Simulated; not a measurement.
# Co2Eu2O8, a composed functional: a self-consistent calculation at fixed positions

Program: an electronic-structure code (development build), plane waves with its own PAW datasets. The cell is a known structure type with other elements put in, at an estimated volume. It was generated, and needn't be a real material.

## Input

Lengths are in Å, energies in eV and positions fractional. Keys for the starting density, mixing and convergence are left out.

```yaml
crystal:
  lattice:
    - [-3.35596093, 3.59098696, 3.35596093]
    - [3.35596093, -3.59098696, 3.35596093]
    - [3.35596093, 3.59098696, -3.35596093]
  atoms:
    - { symbol: Co, position: [0.5, 0.5, 0.0] }
    - { symbol: Co, position: [0.0, 0.5, 0.5] }
    - { symbol: Eu, position: [0.275, 0.025, 0.25] }
    - { symbol: Eu, position: [0.725, 0.975, 0.75] }
    - { symbol: O, position: [0.283, 0.329, 0.546] }
    - { symbol: O, position: [0.283, 0.737, 0.954] }
    - { symbol: O, position: [0.717, 0.263, 0.046] }
    - { symbol: O, position: [0.717, 0.671, 0.454] }
    - { symbol: O, position: [0.185, 0.201, 0.984] }
    - { symbol: O, position: [0.717, 0.201, 0.516] }
    - { symbol: O, position: [0.815, 0.799, 0.016] }
    - { symbol: O, position: [0.283, 0.799, 0.484] }
kpoints:
  mp_grid: { grid: [4, 4, 4], shift: [0.0, 0.0, 0.0] }
magnetization:
  spin_polarized: false
scf:
  occupations: { method: gaussian, width: 0.0173 }
  lower_state_search: standard
hamiltonian:
  pseudopotentials: { kind: paw }
  xc: { exchange: r2scan, correlation: pbe }
basis:
  ecutwfc: 500
```

## Result

- Free energy: -32349.4180 eV per cell, -2695.7848 eV per atom (its zero depends on the PAW datasets)
- Energy extrapolated to zero smearing: -32349.4168 eV per cell
- Valence electrons: 116
- k-points at the start of the run: 36 (the crystal's symmetry wasn't imposed)
- Spin: not polarised

Electrons near each atom are the smooth valence density's integral over a sphere (radii in Å: Co 1.39, Eu 1.40, O 0.95). The spheres may overlap, only waves up to 11 Å⁻¹ are summed, and the values aren't ionic charges.

| Atom | Electrons |
|---|---|
| Co 1 | 16.16 |
| Co 2 | 16.16 |
| Eu 3 | 15.19 |
| Eu 4 | 15.19 |
| O 5 | 5.57 |
| O 6 | 5.57 |
| O 7 | 5.57 |
| O 8 | 5.57 |
| O 9 | 5.61 |
| O 10 | 5.61 |
| O 11 | 5.61 |
| O 12 | 5.61 |

Long-wave Fourier components of the smooth valence density, as its integral over the cell times exp(-iG·r), in electrons:

| h k l | d, Å | Re | Im |
|---|---|---|---|
| 0 1 -1 | 4.904 | 6.41 | 0.00 |
| 1 0 0 | 4.904 | -6.41 | 0.00 |
| 1 0 -1 | 4.746 | -3.11 | 0.00 |
| 0 1 0 | 4.746 | -3.11 | 0.00 |
| 1 -1 1 | 3.591 | 4.69 | 0.00 |
| 1 -1 -1 | 3.356 | 49.8 | 0.00 |
| 1 1 -1 | 3.356 | 47.2 | 0.00 |
| 0 1 -2 | 2.864 | -32.2 | 0.00 |
| 1 -2 1 | 2.864 | -32.1 | 0.00 |
| 2 -1 0 | 2.864 | -32.1 | 0.00 |
| 1 0 1 | 2.864 | -32.2 | 0.00 |
| 0 1 1 | 2.769 | 1.80 | 0.00 |
| 0 2 -1 | 2.769 | 2.60 | 0.00 |
| 1 0 -2 | 2.769 | -1.80 | 0.00 |

This state isn't known to be the ground state.
